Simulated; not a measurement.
# Au4I4, PBE: a self-consistent calculation at fixed positions

Program: an electronic-structure code (development build), plane waves with its own PAW datasets. The cell is disordered. It was generated, and needn't be a real material.

## Input

Lengths are in Å, energies in eV and positions fractional. Keys for the starting density, mixing and convergence are left out.

```yaml
crystal:
  lattice:
    - [6.550411, -0.729542, 0.027782]
    - [-0.672326, 7.437439, 0.316397]
    - [-0.620644, -0.381851, 5.82106]
  atoms:
    - { symbol: Au, position: [0.944019, 0.19404, 0.285006] }
    - { symbol: Au, position: [0.189692, 0.641875, 0.235475] }
    - { symbol: Au, position: [0.356318, 0.099019, 0.066466] }
    - { symbol: Au, position: [0.491719, 0.96214, 0.576752] }
    - { symbol: I, position: [0.889983, 0.856564, 0.894125] }
    - { symbol: I, position: [0.212974, 0.42341, 0.743216] }
    - { symbol: I, position: [0.710461, 0.634426, 0.376966] }
    - { symbol: I, position: [0.723007, 0.405197, 0.863003] }
kpoints:
  mp_grid: { grid: [3, 3, 3], shift: [0.0, 0.5, 0.0] }
magnetization:
  spin_polarized: false
scf:
  occupations: { method: fermi_dirac }
  lower_state_search: "off"
hamiltonian:
  pseudopotentials: { kind: paw }
  xc: pbe
basis:
  ecutwfc: 420
```

## Result

- Free energy: -82643.1599 eV per cell, -10330.3950 eV per atom (its zero depends on the PAW datasets)
- Energy extrapolated to zero smearing: -82643.0666 eV per cell
- Valence electrons: 144
- k-points at the start of the run: 14
- Spin: not polarised

Electrons near each atom are the smooth valence density's integral over a sphere (radii in Å: Au 1.40, I 1.40). The spheres may overlap, only waves up to 11 Å⁻¹ are summed, and the values aren't ionic charges.

| Atom | Electrons |
|---|---|
| Au 1 | 17.49 |
| Au 2 | 17.50 |
| Au 3 | 17.50 |
| Au 4 | 17.51 |
| I 5 | 14.92 |
| I 6 | 14.92 |
| I 7 | 14.94 |
| I 8 | 14.91 |

Long-wave Fourier components of the smooth valence density, as its integral over the cell times exp(-iG·r), in electrons:

| h k l | d, Å | Re | Im |
|---|---|---|---|
| 0 1 0 | 7.321 | -0.81 | -1.03 |
| 1 0 0 | 6.427 | 3.47 | -0.01 |
| 0 0 1 | 5.838 | 8.18 | -7.39 |
| 1 -1 0 | 5.399 | -8.06 | -0.80 |
| 0 1 -1 | 4.639 | -2.56 | -8.11 |
| 1 0 -1 | 4.550 | 17.7 | 6.65 |
| 0 1 1 | 4.493 | 7.08 | -13.0 |
| 1 1 0 | 4.409 | -18.8 | -4.11 |
| 1 0 1 | 4.124 | 4.11 | -18.2 |
| 1 -1 -1 | 4.085 | 3.54 | -30.4 |
| 1 -1 1 | 3.853 | 13.8 | -17.2 |
| 1 1 -1 | 3.676 | 22.9 | 26.6 |
| 0 2 0 | 3.660 | 10.1 | -8.45 |
| 1 -2 0 | 3.498 | -9.75 | -10.5 |

This state isn't known to be the ground state.
